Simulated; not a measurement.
# Pt2K5Cs, r2SCAN: a self-consistent calculation at fixed positions

Program: an electronic-structure code (development build), plane waves with its own PAW datasets. The cell is a crystal's, with a point defect. It was generated, and needn't be a real material.

## Input

Lengths are in Å, energies in eV and positions fractional. Keys for the starting density, mixing and convergence are left out.

```yaml
crystal:
  lattice:
    - [5.860955, -0.056474, 0.005911]
    - [-2.979385, 5.163691, -0.075704]
    - [0.01048, -0.148934, 10.391556]
  atoms:
    - { symbol: Pt, position: [0.320243, 0.66864, 0.246305] }
    - { symbol: Pt, position: [0.678998, 0.327353, 0.742212] }
    - { symbol: K, position: [0.970414, 0.970327, 0.240751] }
    - { symbol: Cs, position: [0.00384, 0.974303, 0.750623] }
    - { symbol: K, position: [0.327659, 0.661073, 0.613129] }
    - { symbol: K, position: [0.688472, 0.333805, 0.072151] }
    - { symbol: K, position: [0.306361, 0.647311, 0.928135] }
    - { symbol: K, position: [0.690942, 0.351506, 0.427786] }
kpoints:
  mp_grid: { grid: [4, 4, 2], shift: [0.0, 0.0, 0.0] }
magnetization:
  spin_polarized: false
scf:
  occupations: { method: fermi_dirac }
  lower_state_search: "off"
hamiltonian:
  pseudopotentials: { kind: paw }
  xc: r2scan
basis:
  ecutwfc: 500
```

## Result

- Free energy: -38471.2275 eV per cell, -4808.9034 eV per atom (its zero depends on the PAW datasets)
- Energy extrapolated to zero smearing: -38471.1453 eV per cell
- Valence electrons: 90
- k-points at the start of the run: 20
- Spin: not polarised

Electrons near each atom are the smooth valence density's integral over a sphere (radii in Å: Pt 1.40, K 1.40, Cs 1.40). The spheres may overlap, only waves up to 11 Å⁻¹ are summed, and the values aren't ionic charges.

| Atom | Electrons |
|---|---|
| Pt 1 | 16.82 |
| Pt 2 | 16.89 |
| K 3 | 7.85 |
| Cs 4 | 6.71 |
| K 5 | 7.83 |
| K 6 | 7.83 |
| K 7 | 7.84 |
| K 8 | 7.83 |

Long-wave Fourier components of the smooth valence density, as its integral over the cell times exp(-iG·r), in electrons:

| h k l | d, Å | Re | Im |
|---|---|---|---|
| 0 0 1 | 10.388 | 1.27 | 1.35 |
| 0 0 2 | 5.194 | -29.6 | -4.44 |
| 0 1 0 | 5.133 | -17.6 | 1.87 |
| 1 -1 0 | 5.132 | -20.6 | -0.43 |
| 1 0 0 | 5.048 | -11.2 | 1.38 |
| 0 1 -1 | 4.655 | -15.2 | 2.94 |
| 1 -1 1 | 4.630 | 13.3 | -0.17 |
| 1 -1 -1 | 4.573 | -14.2 | 3.90 |
| 1 0 -1 | 4.563 | 13.9 | 0.06 |
| 0 1 1 | 4.551 | 15.4 | -0.65 |
| 1 0 1 | 4.518 | -12.3 | -4.22 |
| 0 1 -2 | 3.704 | -4.70 | -4.17 |
| 1 -1 2 | 3.679 | -0.45 | -0.30 |
| 1 0 -2 | 3.643 | -3.09 | 0.28 |

This state isn't known to be the ground state.
